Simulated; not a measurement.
# O8YCu4Ba2, PBE: a self-consistent calculation at fixed positions

Program: an electronic-structure code (development build), plane waves with its own PAW datasets. The cell matches entry 1534756 of the Crystallography Open Database, at 1.025 times its volume per atom.

## Input

Lengths are in Å, energies in eV and positions fractional. Keys for the starting density, mixing and convergence are left out.

```yaml
crystal:
  lattice:
    - [-3.8697653, 0.0, 0.0]
    - [0.0, -1.95015565, 13.71092142]
    - [0.0, 1.95015565, 13.71092142]
  atoms:
    - { symbol: O, position: [0.0, 0.14528, 0.14528] }
    - { symbol: O, position: [0.0, 0.85472, 0.85472] }
    - { symbol: O, position: [0.0, 0.71819, 0.71819] }
    - { symbol: O, position: [0.0, 0.28181, 0.28181] }
    - { symbol: "Y", position: [0.5, 0.5, 0.5] }
    - { symbol: Cu, position: [0.0, 0.06155, 0.06155] }
    - { symbol: Cu, position: [0.0, 0.93845, 0.93845] }
    - { symbol: O, position: [0.5, 0.05248, 0.05248] }
    - { symbol: O, position: [0.5, 0.94752, 0.94752] }
    - { symbol: Ba, position: [0.5, 0.63485, 0.63485] }
    - { symbol: Ba, position: [0.5, 0.36515, 0.36515] }
    - { symbol: O, position: [0.0, 0.55227, 0.55227] }
    - { symbol: O, position: [0.0, 0.44773, 0.44773] }
    - { symbol: Cu, position: [0.0, 0.21299, 0.21299] }
    - { symbol: Cu, position: [0.0, 0.78701, 0.78701] }
kpoints:
  mp_grid: { grid: [5, 5, 5], shift: [0.0, 0.0, 0.0] }
magnetization:
  spin_polarized: true
scf:
  occupations: { method: tetrahedron }
hamiltonian:
  pseudopotentials: { kind: paw }
  xc: pbe
basis:
  ecutwfc: 420
```

## Result

- Free energy: -46793.1872 eV per cell, -3119.5458 eV per atom (its zero depends on the PAW datasets)
- Valence electrons: 155
- k-points at the start of the run: 27
- Spin: collinear, with every site's spin moment under 0.01 μB

Electrons near each atom are the smooth valence density's integral over a sphere (radii in Å: O 0.95, Y 1.40, Cu 1.40, Ba 1.40). The spheres may overlap, only waves up to 11 Å⁻¹ are summed, and the values aren't ionic charges.

| Atom | Electrons |
|---|---|
| O 1 | 5.62 |
| O 2 | 5.62 |
| O 3 | 5.63 |
| O 4 | 5.63 |
| Y 5 | 8.92 |
| Cu 6 | 19.06 |
| Cu 7 | 19.06 |
| O 8 | 5.68 |
| O 9 | 5.68 |
| Ba 10 | 7.38 |
| Ba 11 | 7.38 |
| O 12 | 5.67 |
| O 13 | 5.67 |
| Cu 14 | 19.28 |
| Cu 15 | 19.28 |

Long-wave Fourier components of the smooth valence density, as its integral over the cell times exp(-iG·r), in electrons:

| h k l | d, Å | Re | Im |
|---|---|---|---|
| 0 1 1 | 13.711 | 6.37 | 0.00 |
| 0 2 2 | 6.856 | 19.7 | 0.00 |
| 0 3 3 | 4.570 | -21.3 | 0.00 |
| 1 0 0 | 3.870 | 67.1 | 0.00 |
| 0 1 0 | 3.861 | 27.5 | 0.00 |
| 0 0 1 | 3.861 | 27.5 | 0.00 |
| 1 1 1 | 3.724 | -22.6 | 0.00 |
| 1 -1 -1 | 3.724 | -22.6 | 0.00 |
| 0 2 1 | 3.587 | -9.88 | 0.00 |
| 0 1 2 | 3.587 | -9.88 | 0.00 |
| 0 4 4 | 3.428 | -37.5 | 0.00 |
| 1 2 2 | 3.370 | 19.2 | 0.00 |
| 1 -2 -2 | 3.370 | 19.2 | 0.00 |
| 0 3 2 | 3.179 | 5.24 | 0.00 |

This state isn't known to be the ground state.
